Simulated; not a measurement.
# H2O4In2, PBE: a self-consistent calculation at fixed positions

Program: an electronic-structure code (development build), plane waves with its own PAW datasets. The cell matches entry 1527723 of the Crystallography Open Database, at 0.996 times its volume per atom.

## Input

Lengths are in Å, energies in eV and positions fractional. Keys for the starting density, mixing and convergence are left out.

```yaml
crystal:
  lattice:
    - [5.252665, 0.0, 0.0]
    - [0.0, 4.553642, 0.0]
    - [0.0, 0.0, 3.26544]
  atoms:
    - { symbol: H, position: [0.52, 0.213, 0.0] }
    - { symbol: H, position: [0.02, 0.787, 0.5] }
    - { symbol: O, position: [0.636, 0.018, 0.0] }
    - { symbol: O, position: [0.136, 0.982, 0.5] }
    - { symbol: O, position: [0.362, 0.478, 0.0] }
    - { symbol: O, position: [0.862, 0.522, 0.5] }
    - { symbol: In, position: [0.0, 0.26438, 0.0] }
    - { symbol: In, position: [0.5, 0.73562, 0.5] }
kpoints:
  mp_grid: { grid: [4, 4, 6], shift: [0.5, 0.0, 0.0] }
magnetization:
  spin_polarized: false
scf:
  occupations: { method: fermi_dirac, width: 0.0454 }
  lower_state_search: "off"
hamiltonian:
  pseudopotentials: { kind: paw }
  xc: pbe
basis:
  ecutwfc: 420
```

## Result

- Free energy: -13498.0996 eV per cell, -1687.2625 eV per atom (its zero depends on the PAW datasets)
- Energy extrapolated to zero smearing: -13498.0996 eV per cell
- Valence electrons: 52
- k-points at the start of the run: 24
- Spin: not polarised

Electrons near each atom are the smooth valence density's integral over a sphere (radii in Å: H 0.66, O 0.95, In 1.40). The spheres may overlap, only waves up to 11 Å⁻¹ are summed, and the values aren't ionic charges.

| Atom | Electrons |
|---|---|
| H 1 | 0.88 |
| H 2 | 0.88 |
| O 3 | 5.82 |
| O 4 | 5.82 |
| O 5 | 5.73 |
| O 6 | 5.73 |
| In 7 | 11.67 |
| In 8 | 11.67 |

Long-wave Fourier components of the smooth valence density, as its integral over the cell times exp(-iG·r), in electrons:

| h k l | d, Å | Re | Im |
|---|---|---|---|
| 0 1 0 | 4.554 | -1.48 | 0.00 |
| 1 1 0 | 3.441 | -0.03 | -13.9 |
| 1 -1 0 | 3.441 | 0.03 | 13.9 |
| 1 0 1 | 2.773 | 1.93 | 0.00 |
| 1 0 -1 | 2.773 | 1.93 | 0.00 |
| 0 1 1 | 2.654 | 0.00 | -16.4 |
| 0 1 -1 | 2.654 | 0.00 | -16.4 |
| 2 0 0 | 2.626 | 11.8 | -0.23 |
| 1 1 1 | 2.369 | -1.35 | 11.3 |
| 1 1 -1 | 2.369 | -1.35 | 11.3 |
| 1 -1 1 | 2.369 | -1.35 | 11.3 |
| 1 -1 -1 | 2.369 | -1.35 | 11.3 |
| 0 2 0 | 2.277 | 1.89 | 0.00 |
| 2 1 0 | 2.275 | -0.69 | -14.1 |

This state isn't known to be the ground state.
